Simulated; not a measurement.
# Fe2Cl2O2, HSE06: a self-consistent calculation at fixed positions

Program: an electronic-structure code (development build), plane waves with its own PAW datasets. The cell is strained, with displaced atoms. It was generated, and needn't be a real material.

## Input

Lengths are in Å, energies in eV and positions fractional. Keys for the starting density, mixing and convergence are left out.

```yaml
crystal:
  lattice:
    - [3.851385, -0.016392, -0.119901]
    - [-0.03344, 7.696478, -0.237163]
    - [-0.105512, -0.102306, 3.383539]
  atoms:
    - { symbol: Fe, position: [0.974278, 0.112986, 0.508329], spin: 4.0 }
    - { symbol: Fe, position: [0.51795, 0.880954, 0.996341], spin: 4.0 }
    - { symbol: Cl, position: [0.039098, 0.295431, 0.06319] }
    - { symbol: Cl, position: [0.506361, 0.700414, 0.470475] }
    - { symbol: O, position: [0.018868, 0.893146, 0.972331] }
    - { symbol: O, position: [0.516219, 0.096127, 0.485715] }
kpoints:
  mp_grid: { grid: [5, 3, 5], shift: [0, 0, 0] }
magnetization:
  spin_polarized: true
scf:
  occupations: { method: fermi_dirac }
hamiltonian:
  pseudopotentials: { kind: paw }
  xc: hse06
basis:
  ecutwfc: 420
```

## Result

- Free energy: -12254.2752 eV per cell, -2042.3792 eV per atom (its zero depends on the PAW datasets)
- Energy extrapolated to zero smearing: -12254.2752 eV per cell
- Valence electrons: 58
- k-points at the start of the run: 38
- Spin: collinear
- Total spin moment of the cell: about 10.0 μB

Electrons near each atom are the smooth valence density's integral over a sphere (radii in Å: Fe 1.40, Cl 1.28, O 0.95). The spheres may overlap, only waves up to 11 Å⁻¹ are summed, and the values aren't ionic charges. The spin moments are the program's own, from other spheres that don't overlap.

| Atom | Electrons | Spin moment, μB |
|---|---|---|
| Fe 1 | 15.89 | 3.69 |
| Fe 2 | 15.74 | 3.88 |
| Cl 3 | 6.39 | 0.20 |
| Cl 4 | 6.40 | 0.21 |
| O 5 | 5.70 | 0.45 |
| O 6 | 5.74 | 0.44 |

Long-wave Fourier components of the smooth valence density, as its integral over the cell times exp(-iG·r), in electrons:

| h k l | d, Å | Re | Im |
|---|---|---|---|
| 0 1 0 | 7.685 | 27.7 | 0.69 |
| 1 0 0 | 3.846 | -0.19 | 2.44 |
| 0 2 0 | 3.843 | -1.95 | 0.11 |
| 1 -1 0 | 3.455 | 0.31 | 20.4 |
| 1 1 0 | 3.423 | 0.07 | -15.0 |
| 0 0 1 | 3.374 | -0.30 | -1.07 |
| 0 1 -1 | 3.162 | 0.92 | 12.2 |
| 0 1 1 | 3.022 | -1.58 | 15.1 |
| 1 -2 0 | 2.734 | -1.62 | 10.5 |
| 1 2 0 | 2.703 | 2.07 | -8.63 |
| 1 0 -1 | 2.619 | -6.70 | -2.97 |
| 0 2 -1 | 2.616 | -0.78 | 29.6 |
| 0 3 0 | 2.562 | -10.3 | -0.79 |
| 1 1 -1 | 2.510 | -11.0 | -2.35 |

This state isn't known to be the ground state. A hybrid can settle in a wrong state on a partly filled d or f shell, so these values are doubtful.
